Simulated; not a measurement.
# Si2LuRh2, r2SCAN: a self-consistent calculation at fixed positions

Program: an electronic-structure code (development build), plane waves with its own PAW datasets. The cell is strained, with displaced atoms. It was generated, and needn't be a real material.

## Input

Lengths are in Å, energies in eV and positions fractional. Keys for the starting density, mixing and convergence are left out.

```yaml
crystal:
  lattice:
    - [-0.00564, 4.102294, -0.013092]
    - [4.00634, -0.00564, 0.065923]
    - [1.919449, 2.064394, -5.024326]
  atoms:
    - { symbol: Si, position: [0.3585, 0.368218, 0.253301] }
    - { symbol: Si, position: [0.646934, 0.644773, 0.744483] }
    - { symbol: Lu, position: [0.983648, 0.002089, 0.009509] }
    - { symbol: Rh, position: [0.76294, 0.265064, 0.499754] }
    - { symbol: Rh, position: [0.203698, 0.721004, 0.509922] }
kpoints:
  mp_grid: { grid: [5, 5, 4], shift: [0.0, 0.0, 0.0] }
magnetization:
  spin_polarized: false
scf:
  occupations: { method: fermi_dirac, width: 0.0394 }
  lower_state_search: "off"
hamiltonian:
  pseudopotentials: { kind: paw }
  xc: r2scan
basis:
  ecutwfc: 500
```

## Result

- Free energy: -28857.2259 eV per cell, -5771.4452 eV per atom (its zero depends on the PAW datasets)
- Energy extrapolated to zero smearing: -28857.2203 eV per cell
- Valence electrons: 67
- k-points at the start of the run: 51
- Spin: not polarised

Electrons near each atom are the smooth valence density's integral over a sphere (radii in Å: Si 1.40, Lu 1.40, Rh 1.40). The spheres may overlap, only waves up to 11 Å⁻¹ are summed, and the values aren't ionic charges.

| Atom | Electrons |
|---|---|
| Si 1 | 3.89 |
| Si 2 | 4.06 |
| Lu 3 | 22.75 |
| Rh 4 | 16.68 |
| Rh 5 | 16.73 |

Long-wave Fourier components of the smooth valence density, as its integral over the cell times exp(-iG·r), in electrons:

| h k l | d, Å | Re | Im |
|---|---|---|---|
| 0 0 1 | 5.049 | -7.45 | -0.40 |
| 1 0 1 | 3.809 | 12.6 | 0.57 |
| 1 0 0 | 3.792 | 21.7 | 2.52 |
| 0 1 0 | 3.765 | 13.4 | -0.31 |
| 0 1 1 | 3.682 | 19.1 | -1.27 |
| 1 -1 0 | 2.869 | -2.22 | 0.70 |
| 1 1 1 | 2.862 | -1.17 | -1.97 |
| 0 1 -1 | 2.619 | 20.0 | 0.91 |
| 1 0 2 | 2.610 | 18.8 | -0.17 |
| 1 0 -1 | 2.594 | 12.4 | 1.95 |
| 0 1 2 | 2.536 | 14.7 | -2.03 |
| 1 -1 1 | 2.525 | 33.4 | 1.42 |
| 0 0 2 | 2.524 | 32.0 | -2.95 |
| 1 1 0 | 2.510 | 31.8 | 3.93 |

This state isn't known to be the ground state.
